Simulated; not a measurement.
# Au4O8S2, r2SCAN: a self-consistent calculation at fixed positions

Program: an electronic-structure code (development build), plane waves with its own PAW datasets. The cell is a known structure type with other elements put in, at an estimated volume. It was generated, and needn't be a real material.

## Input

Lengths are in Å, energies in eV and positions fractional. Keys for the starting density, mixing and convergence are left out.

```yaml
crystal:
  lattice:
    - [-5.828483, 0.0, 0.0]
    - [2.914241, 0.0, 5.133664]
    - [2.914241, 6.33835, 0.0]
  atoms:
    - { symbol: Au, position: [0.45, 0.9, 0.25] }
    - { symbol: Au, position: [0.8, 0.6, 0.25] }
    - { symbol: Au, position: [0.55, 0.1, 0.75] }
    - { symbol: Au, position: [0.2, 0.4, 0.75] }
    - { symbol: O, position: [0.288, 0.416, 0.116] }
    - { symbol: O, position: [0.128, 0.416, 0.384] }
    - { symbol: O, position: [0.256, 0.084, 0.384] }
    - { symbol: O, position: [0.828, 0.084, 0.116] }
    - { symbol: O, position: [0.712, 0.584, 0.884] }
    - { symbol: O, position: [0.872, 0.584, 0.616] }
    - { symbol: O, position: [0.744, 0.916, 0.616] }
    - { symbol: O, position: [0.172, 0.916, 0.884] }
    - { symbol: S, position: [0.125, 0.25, 0.25] }
    - { symbol: S, position: [0.875, 0.75, 0.75] }
kpoints:
  mp_grid: { grid: [4, 4, 3], shift: [0.0, 0.5, 0.5] }
magnetization:
  spin_polarized: false
scf:
  occupations: { method: fermi_dirac }
  lower_state_search: "off"
hamiltonian:
  pseudopotentials: { kind: paw }
  xc: r2scan
basis:
  ecutwfc: 500
```

## Result

- Free energy: -59000.0302 eV per cell, -4214.2879 eV per atom (its zero depends on the PAW datasets)
- Energy extrapolated to zero smearing: -59000.0160 eV per cell
- Valence electrons: 136
- k-points at the start of the run: 16
- Spin: not polarised

Electrons near each atom are the smooth valence density's integral over a sphere (radii in Å: Au 1.40, O 0.95, S 1.32). The spheres may overlap, only waves up to 11 Å⁻¹ are summed, and the values aren't ionic charges.

| Atom | Electrons |
|---|---|
| Au 1 | 17.59 |
| Au 2 | 17.59 |
| Au 3 | 17.59 |
| Au 4 | 17.59 |
| O 5 | 5.95 |
| O 6 | 5.95 |
| O 7 | 5.95 |
| O 8 | 5.95 |
| O 9 | 5.95 |
| O 10 | 5.95 |
| O 11 | 5.95 |
| O 12 | 5.95 |
| S 13 | 10.16 |
| S 14 | 10.16 |

Long-wave Fourier components of the smooth valence density, as its integral over the cell times exp(-iG·r), in electrons:

| h k l | d, Å | Re | Im |
|---|---|---|---|
| 1 0 -1 | 4.706 | -4.76 | 0.00 |
| 1 -1 0 | 4.706 | -4.76 | 0.00 |
| 1 -1 -1 | 4.706 | 4.76 | 0.00 |
| 1 0 0 | 4.706 | -4.76 | 0.00 |
| 0 1 -1 | 3.989 | -13.3 | 0.00 |
| 0 1 1 | 3.989 | 13.3 | 0.00 |
| 1 0 -2 | 3.246 | -1.57 | 0.00 |
| 1 -1 1 | 3.246 | 1.57 | 0.00 |
| 1 -1 -2 | 3.246 | -1.57 | 0.00 |
| 1 0 1 | 3.246 | -1.57 | 0.00 |
| 0 0 2 | 3.169 | -50.3 | 0.00 |
| 1 1 0 | 2.874 | -42.6 | 0.00 |
| 1 1 -1 | 2.874 | 42.6 | 0.00 |
| 1 -2 0 | 2.874 | -42.6 | 0.00 |

This state isn't known to be the ground state.
